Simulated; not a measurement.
# Ru2As4, PBE0: a self-consistent calculation at fixed positions

Program: an electronic-structure code (development build), plane waves with its own PAW datasets. The cell is a known structure type with other elements put in, at an estimated volume. It was generated, and needn't be a real material.

## Input

Lengths are in Å, energies in eV and positions fractional. Keys for the starting density, mixing and convergence are left out.

```yaml
crystal:
  lattice:
    - [5.37274, 0.0, 0.0]
    - [0.0, 6.136725, 0.0]
    - [0.0, 0.0, 2.975734]
  atoms:
    - { symbol: Ru, position: [0.0, 0.0, 0.0] }
    - { symbol: Ru, position: [0.5, 0.5, 0.5] }
    - { symbol: As, position: [0.17067, 0.36607, 0.0] }
    - { symbol: As, position: [0.82933, 0.63393, 0.0] }
    - { symbol: As, position: [0.67067, 0.13393, 0.5] }
    - { symbol: As, position: [0.32933, 0.86607, 0.5] }
kpoints:
  mp_grid: { grid: [2, 2, 4], shift: [0, 0, 0] }
magnetization:
  spin_polarized: false
scf:
  occupations: { method: fermi_dirac, width: 0.012 }
hamiltonian:
  pseudopotentials: { kind: paw }
  xc: pbe0
basis:
  ecutwfc: 420
```

## Result

The hybrid ran on the mesh above. Its free energy and density were then corrected to a 4×3×6 mesh, by adding the change that a PBE run showed between the two meshes.

- Free energy: -31192.0452 eV per cell, -5198.6742 eV per atom (its zero depends on the PAW datasets)
- Valence electrons: 92
- k-points at the start of the run: 12
- Spin: not polarised

Electrons near each atom are the smooth valence density's integral over a sphere (radii in Å: Ru 1.40, As 1.40). The spheres may overlap, only waves up to 11 Å⁻¹ are summed, and the values aren't ionic charges.

| Atom | Electrons |
|---|---|
| Ru 1 | 15.56 |
| Ru 2 | 15.56 |
| As 3 | 14.33 |
| As 4 | 14.33 |
| As 5 | 14.33 |
| As 6 | 14.33 |

Long-wave Fourier components of the smooth valence density, as its integral over the cell times exp(-iG·r), in electrons:

| h k l | d, Å | Re | Im |
|---|---|---|---|
| 1 1 0 | 4.042 | 9.01 | 0.00 |
| 1 -1 0 | 4.042 | 9.01 | 0.00 |
| 0 2 0 | 3.068 | 15.1 | 0.00 |
| 2 0 0 | 2.686 | -2.91 | 0.00 |
| 0 1 1 | 2.678 | -7.39 | 0.00 |
| 0 1 -1 | 2.678 | -7.39 | 0.00 |
| 1 2 0 | 2.664 | 32.0 | 0.00 |
| 1 -2 0 | 2.664 | -32.0 | 0.00 |
| 1 0 1 | 2.603 | 34.2 | 0.00 |
| 1 0 -1 | 2.603 | 34.2 | 0.00 |
| 2 1 0 | 2.461 | -21.7 | 0.00 |
| 2 -1 0 | 2.461 | 21.7 | 0.00 |
| 1 1 1 | 2.396 | -22.2 | 0.00 |
| 1 1 -1 | 2.396 | -22.2 | 0.00 |

This state isn't known to be the ground state.
